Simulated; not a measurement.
# Pd4Y6, r2SCAN: a self-consistent calculation at fixed positions

Program: an electronic-structure code (development build), plane waves with its own PAW datasets. The cell is a known structure type with other elements put in, at an estimated volume. It was generated, and needn't be a real material.

## Input

Lengths are in Å, energies in eV and positions fractional. Keys for the starting density, mixing and convergence are left out.

```yaml
crystal:
  lattice:
    - [7.842126, 0.0, 0.0]
    - [0.0, 7.842126, 0.0]
    - [0.0, 0.0, 3.801859]
  atoms:
    - { symbol: Pd, position: [0.63399, 0.13399, 0.0] }
    - { symbol: Pd, position: [0.86601, 0.63399, 0.0] }
    - { symbol: Pd, position: [0.36601, 0.86601, 0.0] }
    - { symbol: Pd, position: [0.13399, 0.36601, 0.0] }
    - { symbol: "Y", position: [0.0, 0.0, 0.0] }
    - { symbol: "Y", position: [0.5, 0.5, 0.0] }
    - { symbol: "Y", position: [0.16226, 0.66226, 0.5] }
    - { symbol: "Y", position: [0.33774, 0.16226, 0.5] }
    - { symbol: "Y", position: [0.83774, 0.33774, 0.5] }
    - { symbol: "Y", position: [0.66226, 0.83774, 0.5] }
kpoints:
  mp_grid: { grid: [3, 3, 5], shift: [0.5, 0.5, 0.0] }
magnetization:
  spin_polarized: false
scf:
  occupations: { method: cold, width: 0.0658 }
  lower_state_search: "off"
hamiltonian:
  pseudopotentials: { kind: paw }
  xc: r2scan
basis:
  ecutwfc: 500
```

## Result

- Free energy: -51108.5591 eV per cell, -5110.8559 eV per atom (its zero depends on the PAW datasets)
- Energy extrapolated to zero smearing: -51108.5599 eV per cell
- Valence electrons: 138
- k-points at the start of the run: 9
- Spin: not polarised

Electrons near each atom are the smooth valence density's integral over a sphere (radii in Å: Pd 1.40, Y 1.40). The spheres may overlap, only waves up to 11 Å⁻¹ are summed, and the values aren't ionic charges.

| Atom | Electrons |
|---|---|
| Pd 1 | 17.41 |
| Pd 2 | 17.41 |
| Pd 3 | 17.41 |
| Pd 4 | 17.41 |
| Y 5 | 8.87 |
| Y 6 | 8.87 |
| Y 7 | 8.86 |
| Y 8 | 8.86 |
| Y 9 | 8.86 |
| Y 10 | 8.86 |

Long-wave Fourier components of the smooth valence density, as its integral over the cell times exp(-iG·r), in electrons:

| h k l | d, Å | Re | Im |
|---|---|---|---|
| 1 1 0 | 5.545 | -20.3 | 0.00 |
| 1 -1 0 | 5.545 | -20.3 | 0.00 |
| 0 2 0 | 3.921 | -5.05 | 0.00 |
| 2 0 0 | 3.921 | -5.05 | 0.00 |
| 0 0 1 | 3.802 | 41.5 | 0.00 |
| 1 2 0 | 3.507 | 20.1 | 0.00 |
| 1 -2 0 | 3.507 | -20.1 | 0.00 |
| 2 1 0 | 3.507 | -20.1 | 0.00 |
| 2 -1 0 | 3.507 | 20.1 | 0.00 |
| 1 1 1 | 3.136 | -4.58 | 0.00 |
| 1 1 -1 | 3.136 | -4.58 | 0.00 |
| 1 -1 1 | 3.136 | -4.58 | 0.00 |
| 1 -1 -1 | 3.136 | -4.58 | 0.00 |
| 2 2 0 | 2.773 | 13.9 | 0.00 |

This state isn't known to be the ground state.
